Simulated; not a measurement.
# Ca4Cu2O6, PBE +U: a self-consistent calculation at fixed positions

Program: an electronic-structure code (development build), plane waves with its own PAW datasets. The cell matches entry 2002257 of the Crystallography Open Database, at 0.962 times its volume per atom.

## Input

Lengths are in Å, energies in eV and positions fractional. Keys for the starting density, mixing and convergence are left out.

```yaml
crystal:
  lattice:
    - [0.0, 3.73064529, 0.0]
    - [6.0411971, -1.86532264, 1.60864951]
    - [-12.08239421, 0.0, 3.21729902]
  atoms:
    - { symbol: Ca, position: [0.325, 0.65, 0.175] }
    - { symbol: Ca, position: [0.825, 0.65, 0.675] }
    - { symbol: Ca, position: [0.175, 0.35, 0.325] }
    - { symbol: Ca, position: [0.675, 0.35, 0.825] }
    - { symbol: Cu, position: [0.0, 0.0, 0.5], spin: 1.0 }
    - { symbol: Cu, position: [0.5, 0.0, 0.0], spin: 1.0 }
    - { symbol: O, position: [0.42, 0.84, 0.08] }
    - { symbol: O, position: [0.92, 0.84, 0.58] }
    - { symbol: O, position: [0.08, 0.16, 0.42] }
    - { symbol: O, position: [0.58, 0.16, 0.92] }
    - { symbol: O, position: [0.0, 0.0, 0.0] }
    - { symbol: O, position: [0.5, 0.0, 0.5] }
kpoints:
  mp_grid: { grid: [6, 6, 3], shift: [0.0, 0.5, 0.0] }
magnetization:
  spin_polarized: true
scf:
  occupations: { method: fermi_dirac }
hamiltonian:
  pseudopotentials: { kind: paw }
  xc: pbe
  hubbard:
    projectors: all-electron-ortho-atomic
    sites: [{ species: Cu, l: d, u_eff: 4.26 }]
basis:
  ecutwfc: 420
```

## Result

- Free energy: -23931.5310 eV per cell, -1994.2943 eV per atom (its zero depends on the PAW datasets)
- Energy extrapolated to zero smearing: -23931.5232 eV per cell
- Valence electrons: 114
- k-points at the start of the run: 33
- Spin: collinear, with every site's spin moment under 0.01 μB

Electrons near each atom are the smooth valence density's integral over a sphere (radii in Å: Ca 1.40, Cu 1.40, O 0.95). The spheres may overlap, only waves up to 11 Å⁻¹ are summed, and the values aren't ionic charges.

| Atom | Electrons |
|---|---|
| Ca 1 | 8.69 |
| Ca 2 | 8.69 |
| Ca 3 | 8.69 |
| Ca 4 | 8.69 |
| Cu 5 | 19.57 |
| Cu 6 | 19.57 |
| O 7 | 5.68 |
| O 8 | 5.68 |
| O 9 | 5.68 |
| O 10 | 5.68 |
| O 11 | 5.74 |
| O 12 | 5.74 |

Long-wave Fourier components of the smooth valence density, as its integral over the cell times exp(-iG·r), in electrons:

| h k l | d, Å | Re | Im |
|---|---|---|---|
| 0 1 -2 | 6.041 | 26.4 | 0.00 |
| 1 -1 1 | 3.565 | -16.6 | 0.00 |
| 1 0 -1 | 3.565 | -16.6 | 0.00 |
| 0 0 2 | 3.109 | 34.9 | 0.00 |
| 0 1 0 | 3.109 | 34.9 | 0.00 |
| 0 2 -4 | 3.021 | 7.98 | 0.00 |
| 1 1 -3 | 2.737 | -22.2 | 0.00 |
| 1 -2 3 | 2.737 | -22.2 | 0.00 |
| 0 1 -4 | 2.514 | 37.0 | 0.00 |
| 0 2 -2 | 2.514 | 37.0 | 0.00 |
| 1 0 1 | 2.436 | -52.3 | 0.00 |
| 1 -1 -1 | 2.436 | -52.3 | 0.00 |
| 1 0 -3 | 2.260 | -6.46 | 0.00 |
| 1 -1 3 | 2.260 | -6.46 | 0.00 |

This state isn't known to be the ground state.
